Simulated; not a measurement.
# Y2Na2S4, PBE: a self-consistent calculation at fixed positions

Program: an electronic-structure code (development build), plane waves with its own PAW datasets. The cell is strained, with displaced atoms. It was generated, and needn't be a real material.

## Input

Lengths are in Å, energies in eV and positions fractional. Keys for the starting density, mixing and convergence are left out.

```yaml
crystal:
  lattice:
    - [6.086129, 3.45333, 0.097005]
    - [-1.95529, 3.326163, -0.026351]
    - [2.131844, 1.159775, 6.749113]
  atoms:
    - { symbol: "Y", position: [0.002166, 0.561351, 0.488127] }
    - { symbol: "Y", position: [0.520506, 0.985614, 0.514226] }
    - { symbol: Na, position: [0.052054, 0.966626, 0.959123] }
    - { symbol: Na, position: [0.542922, 0.454562, 0.984857] }
    - { symbol: S, position: [0.289276, 0.536302, 0.708792] }
    - { symbol: S, position: [0.775462, 0.988347, 0.724954] }
    - { symbol: S, position: [0.27081, 0.047849, 0.282971] }
    - { symbol: S, position: [0.701535, 0.520135, 0.319166] }
kpoints:
  mp_grid: { grid: [3, 5, 3], shift: [0.5, 0.0, 0.5] }
magnetization:
  spin_polarized: false
scf:
  occupations: { method: gaussian, width: 0.141 }
  lower_state_search: "off"
hamiltonian:
  pseudopotentials: { kind: paw }
  xc: pbe
basis:
  ecutwfc: 420
```

## Result

- Free energy: -14291.6826 eV per cell, -1786.4603 eV per atom (its zero depends on the PAW datasets)
- Energy extrapolated to zero smearing: -14291.6826 eV per cell
- Valence electrons: 64
- k-points at the start of the run: 23
- Spin: not polarised

Electrons near each atom are the smooth valence density's integral over a sphere (radii in Å: Y 1.40, Na 1.40, S 1.32). The spheres may overlap, only waves up to 11 Å⁻¹ are summed, and the values aren't ionic charges.

| Atom | Electrons |
|---|---|
| Y 1 | 8.88 |
| Y 2 | 9.19 |
| Na 3 | 8.26 |
| Na 4 | 8.27 |
| S 5 | 5.49 |
| S 6 | 5.48 |
| S 7 | 5.39 |
| S 8 | 5.56 |

Long-wave Fourier components of the smooth valence density, as its integral over the cell times exp(-iG·r), in electrons:

| h k l | d, Å | Re | Im |
|---|---|---|---|
| 0 0 1 | 6.714 | -7.44 | 3.37 |
| 1 0 0 | 6.552 | -2.82 | 0.41 |
| 1 0 1 | 5.821 | 0.19 | -0.48 |
| 1 0 -1 | 4.034 | 0.64 | -2.84 |
| 0 1 0 | 3.858 | 0.58 | 3.14 |
| 1 0 2 | 3.534 | -0.39 | 4.60 |
| 2 0 1 | 3.462 | 0.61 | -4.20 |
| 0 1 -1 | 3.364 | 2.11 | -5.60 |
| 0 0 2 | 3.357 | 13.7 | 5.74 |
| 1 -1 0 | 3.339 | 3.39 | -7.78 |
| 0 1 1 | 3.326 | -1.09 | -1.47 |
| 1 1 0 | 3.310 | 3.60 | 1.74 |
| 2 0 0 | 3.276 | 11.3 | -7.91 |
| 1 -1 1 | 3.246 | 11.1 | -4.61 |

This state isn't known to be the ground state.
